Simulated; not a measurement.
# Rb2O2Co, r2SCAN50: a self-consistent calculation at fixed positions

Program: an electronic-structure code (development build), plane waves with its own PAW datasets. The cell is a known structure type with other elements put in, at an estimated volume. It was generated, and needn't be a real material.

## Input

Lengths are in Å, energies in eV and positions fractional. Keys for the starting density, mixing and convergence are left out.

```yaml
crystal:
  lattice:
    - [0.0, 4.197279, 0.0]
    - [4.197279, 0.0, 0.0]
    - [2.09864, 2.09864, -6.622352]
  atoms:
    - { symbol: Rb, position: [0.3451, 0.3451, 0.3098] }
    - { symbol: Rb, position: [0.6549, 0.6549, 0.6902] }
    - { symbol: O, position: [0.1273, 0.1273, 0.7454] }
    - { symbol: O, position: [0.8727, 0.8727, 0.2546] }
    - { symbol: Co, position: [0.0, 0.0, 0.0], spin: 3.0 }
kpoints:
  mp_grid: { grid: [3, 3, 2], shift: [0, 0, 0] }
magnetization:
  spin_polarized: true
scf:
  occupations: { method: methfessel_paxton, width: 0.0446 }
hamiltonian:
  pseudopotentials: { kind: paw }
  xc: r2scan50
basis:
  ecutwfc: 500
```

## Result

The hybrid ran on the mesh above. Its free energy and density were then corrected to a 5×5×3 mesh, by adding the change that an r2SCAN run showed between the two meshes.

- Free energy: -12819.5839 eV per cell, -2563.9168 eV per atom (its zero depends on the PAW datasets)
- Valence electrons: 47
- k-points at the start of the run: 8
- Spin: collinear
- Total spin moment of the cell: about 3.0 μB

Electrons near each atom are the smooth valence density's integral over a sphere (radii in Å: Rb 1.40, O 0.95, Co 1.39). The spheres may overlap, only waves up to 11 Å⁻¹ are summed, and the values aren't ionic charges. The spin moments are the program's own, from other spheres that don't overlap.

| Atom | Electrons | Spin moment, μB |
|---|---|---|
| Rb 1 | 7.46 | -0.01 |
| Rb 2 | 7.46 | -0.01 |
| O 3 | 5.75 | 0.18 |
| O 4 | 5.75 | 0.18 |
| Co 5 | 17.59 | 2.49 |

Long-wave Fourier components of the smooth valence density, as its integral over the cell times exp(-iG·r), in electrons:

| h k l | d, Å | Re | Im |
|---|---|---|---|
| 0 0 1 | 6.622 | 9.84 | 0.00 |
| 1 0 0 | 4.001 | 15.1 | 0.00 |
| 0 1 0 | 4.001 | 15.1 | 0.00 |
| 0 1 1 | 4.001 | 15.1 | 0.00 |
| 1 0 1 | 4.001 | 15.1 | 0.00 |
| 0 0 2 | 3.311 | -3.97 | 0.00 |
| 0 1 2 | 3.042 | 13.9 | 0.00 |
| 0 1 -1 | 3.042 | 13.9 | 0.00 |
| 1 0 2 | 3.042 | 13.9 | 0.00 |
| 1 0 -1 | 3.042 | 13.9 | 0.00 |
| 1 1 1 | 2.968 | 29.7 | 0.00 |
| 1 -1 0 | 2.968 | 29.7 | 0.00 |
| 1 1 0 | 2.708 | 8.77 | 0.00 |
| 1 1 2 | 2.708 | 8.77 | 0.00 |

This state isn't known to be the ground state. A hybrid can settle in a wrong state on a partly filled d or f shell, so these values are doubtful.
